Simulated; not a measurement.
# Ba4Cu2Br2O4, r2SCAN: a self-consistent calculation at fixed positions

Program: an electronic-structure code (development build), plane waves with its own PAW datasets. The cell is strained, with displaced atoms. It was generated, and needn't be a real material.

## Input

Lengths are in Å, energies in eV and positions fractional. Keys for the starting density, mixing and convergence are left out.

```yaml
crystal:
  lattice:
    - [6.178679, 3.499955, -0.129595]
    - [-2.182044, 3.712103, -0.087839]
    - [-2.168623, 1.012795, 9.53958]
  atoms:
    - { symbol: Ba, position: [0.362661, 0.903603, 0.236672] }
    - { symbol: Ba, position: [0.9069, 0.3546, 0.231002] }
    - { symbol: Ba, position: [0.139393, 0.588985, 0.750431] }
    - { symbol: Ba, position: [0.588444, 0.111079, 0.754406] }
    - { symbol: Cu, position: [0.263018, 0.217656, 0.492928] }
    - { symbol: Cu, position: [0.756674, 0.745729, 0.500635] }
    - { symbol: Br, position: [0.994243, 0.009606, 0.019481] }
    - { symbol: Br, position: [0.504845, 0.43412, 0.99627] }
    - { symbol: O, position: [0.224388, 0.334465, 0.314709] }
    - { symbol: O, position: [0.723859, 0.899301, 0.31859] }
    - { symbol: O, position: [0.257242, 0.174976, 0.666718] }
    - { symbol: O, position: [0.765603, 0.669804, 0.671574] }
kpoints:
  mp_grid: { grid: [3, 4, 2], shift: [0.0, 0.0, 0.5] }
magnetization:
  spin_polarized: false
scf:
  occupations: { method: fermi_dirac }
  lower_state_search: "off"
hamiltonian:
  pseudopotentials: { kind: paw }
  xc: r2scan
basis:
  ecutwfc: 500
```

## Result

- Free energy: -44994.6772 eV per cell, -3749.5564 eV per atom (its zero depends on the PAW datasets)
- Energy extrapolated to zero smearing: -44994.6772 eV per cell
- Valence electrons: 116
- k-points at the start of the run: 12
- Spin: not polarised

Electrons near each atom are the smooth valence density's integral over a sphere (radii in Å: Ba 1.40, Cu 1.40, Br 1.40, O 0.95). The spheres may overlap, only waves up to 11 Å⁻¹ are summed, and the values aren't ionic charges.

| Atom | Electrons |
|---|---|
| Ba 1 | 7.46 |
| Ba 2 | 7.54 |
| Ba 3 | 7.44 |
| Ba 4 | 7.46 |
| Cu 5 | 19.82 |
| Cu 6 | 19.79 |
| Br 7 | 6.21 |
| Br 8 | 6.19 |
| O 9 | 5.83 |
| O 10 | 5.70 |
| O 11 | 5.85 |
| O 12 | 5.78 |

Long-wave Fourier components of the smooth valence density, as its integral over the cell times exp(-iG·r), in electrons:

| h k l | d, Å | Re | Im |
|---|---|---|---|
| 0 0 1 | 9.551 | -32.6 | -1.84 |
| 1 0 0 | 7.012 | -0.61 | -2.92 |
| 1 0 -1 | 6.135 | 1.44 | 3.74 |
| 1 0 1 | 5.268 | 0.01 | -2.69 |
| 0 0 2 | 4.776 | 5.63 | -2.95 |
| 1 0 -2 | 4.275 | -1.90 | 5.38 |
| 0 1 0 | 4.236 | 5.43 | -5.22 |
| 0 1 1 | 4.160 | -5.89 | -6.13 |
| 1 0 2 | 3.684 | 0.34 | 0.17 |
| 1 -1 -1 | 3.669 | -42.4 | 2.97 |
| 1 1 0 | 3.647 | -44.3 | 0.74 |
| 0 1 -1 | 3.636 | -0.54 | 1.81 |
| 1 -1 0 | 3.604 | 34.9 | -3.35 |
| 2 0 0 | 3.506 | -40.5 | 2.27 |

This state isn't known to be the ground state.
